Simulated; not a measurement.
# SrSnPd, PBE with spin-orbit coupling: a self-consistent calculation at fixed positions

Program: an electronic-structure code (development build), plane waves with its own PAW datasets. The cell is a known structure type with other elements put in, at an estimated volume. It was generated, and needn't be a real material.

## Input

Lengths are in Å, energies in eV and positions fractional. Keys for the starting density, mixing and convergence are left out.

```yaml
crystal:
  lattice:
    - [0.0, 3.411936, 3.411936]
    - [3.411936, 0.0, 3.411936]
    - [3.411936, 3.411936, 0.0]
  atoms:
    - { symbol: Sr, position: [0.0, 0.0, 0.0] }
    - { symbol: Sn, position: [0.25, 0.25, 0.25] }
    - { symbol: Pd, position: [0.5, 0.5, 0.5] }
kpoints:
  mp_grid: { grid: [5, 5, 5], shift: [0.0, 0.0, 0.0] }
magnetization:
  noncollinear: true
  spin_orbit: true
scf:
  occupations: { method: gaussian, width: 0.0101 }
hamiltonian:
  pseudopotentials: { kind: paw_fr }
  xc: pbe
basis:
  ecutwfc: 420
```

## Result

- Free energy: -16546.4828 eV per cell, -5515.4943 eV per atom (its zero depends on the PAW datasets)
- Energy extrapolated to zero smearing: -16546.4828 eV per cell
- Valence electrons: 42
- k-points at the start of the run: 10
- Spin: spinor wavefunctions, with every site's spin moment under 0.01 μB

Electrons near each atom are the smooth valence density's integral over a sphere (radii in Å: Sr 1.40, Sn 1.40, Pd 1.40). The spheres may overlap, only waves up to 11 Å⁻¹ are summed, and the values aren't ionic charges.

| Atom | Electrons |
|---|---|
| Sr 1 | 8.17 |
| Sn 2 | 12.40 |
| Pd 3 | 17.14 |

Long-wave Fourier components of the smooth valence density, as the integral over the cell of the density times exp(-iG·r), in electrons:

| h k l | d, Å | Re | Im |
|---|---|---|---|
| 0 0 1 | 3.940 | -7.84 | -9.93 |
| 0 1 0 | 3.940 | -7.84 | -9.93 |
| 1 0 0 | 3.940 | -7.84 | -9.93 |
| 1 1 1 | 3.940 | -7.84 | 9.93 |
| 0 1 1 | 3.412 | 9.03 | 0.00 |
| 1 0 1 | 3.412 | 9.03 | 0.00 |
| 1 1 0 | 3.412 | 9.03 | 0.00 |
| 0 1 -1 | 2.413 | 19.4 | 0.00 |
| 1 0 -1 | 2.413 | 19.4 | 0.00 |
| 1 1 2 | 2.413 | 19.4 | 0.00 |
| 1 2 1 | 2.413 | 19.4 | 0.00 |
| 1 -1 0 | 2.413 | 19.4 | 0.00 |
| 2 1 1 | 2.413 | 19.4 | 0.00 |
| 0 1 2 | 2.058 | -5.19 | 5.35 |

This state isn't known to be the ground state.
